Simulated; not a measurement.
# SbNa2, PBE: a self-consistent calculation at fixed positions

Program: an electronic-structure code (development build), plane waves with its own PAW datasets. The cell is a known structure type with other elements put in, then strained and with its atoms displaced. It was generated, and needn't be a real material.

## Input

Lengths are in Å, energies in eV and positions fractional. Keys for the starting density, mixing and convergence are left out.

```yaml
crystal:
  lattice:
    - [-0.011971, 3.562176, 3.560692]
    - [3.546157, 5.9e-05, 3.548662]
    - [3.55149, 3.555479, -0.005273]
  atoms:
    - { symbol: Sb, position: [0.942831, 0.001598, 0.03783] }
    - { symbol: Na, position: [0.172812, 0.28174, 0.231639] }
    - { symbol: Na, position: [0.852423, 0.722669, 0.762213] }
kpoints:
  mp_grid: { grid: [5, 5, 5], shift: [0.5, 0.0, 0.5] }
magnetization:
  spin_polarized: false
scf:
  occupations: { method: fermi_dirac }
  lower_state_search: "off"
hamiltonian:
  pseudopotentials: { kind: paw }
  xc: pbe
basis:
  ecutwfc: 420
```

## Result

- Free energy: -9457.4114 eV per cell, -3152.4705 eV per atom (its zero depends on the PAW datasets)
- Energy extrapolated to zero smearing: -9457.3570 eV per cell
- Valence electrons: 33
- k-points at the start of the run: 63
- Spin: not polarised

Electrons near each atom are the smooth valence density's integral over a sphere (radii in Å: Sb 1.40, Na 1.40). The spheres may overlap, only waves up to 11 Å⁻¹ are summed, and the values aren't ionic charges.

| Atom | Electrons |
|---|---|
| Sb 1 | 13.15 |
| Na 2 | 8.35 |
| Na 3 | 8.40 |

Long-wave Fourier components of the smooth valence density, as its integral over the cell times exp(-iG·r), in electrons:

| h k l | d, Å | Re | Im |
|---|---|---|---|
| 1 0 0 | 4.119 | 18.3 | 3.31 |
| 0 0 1 | 4.109 | 12.2 | -2.60 |
| 1 1 1 | 4.101 | 4.26 | 1.74 |
| 0 1 0 | 4.101 | 8.35 | -0.07 |
| 1 0 1 | 3.559 | -1.08 | 1.89 |
| 1 1 0 | 3.557 | -3.56 | 4.68 |
| 0 1 1 | 3.555 | -4.27 | -2.54 |
| 1 0 -1 | 2.521 | 17.2 | 3.18 |
| 2 1 1 | 2.518 | 12.8 | 2.44 |
| 1 -1 0 | 2.517 | 16.0 | 2.11 |
| 0 1 -1 | 2.514 | 19.1 | 1.29 |
| 1 1 2 | 2.513 | 17.6 | -1.47 |
| 1 2 1 | 2.508 | 19.0 | -0.27 |
| 2 1 0 | 2.149 | -4.13 | 5.72 |

This state isn't known to be the ground state.
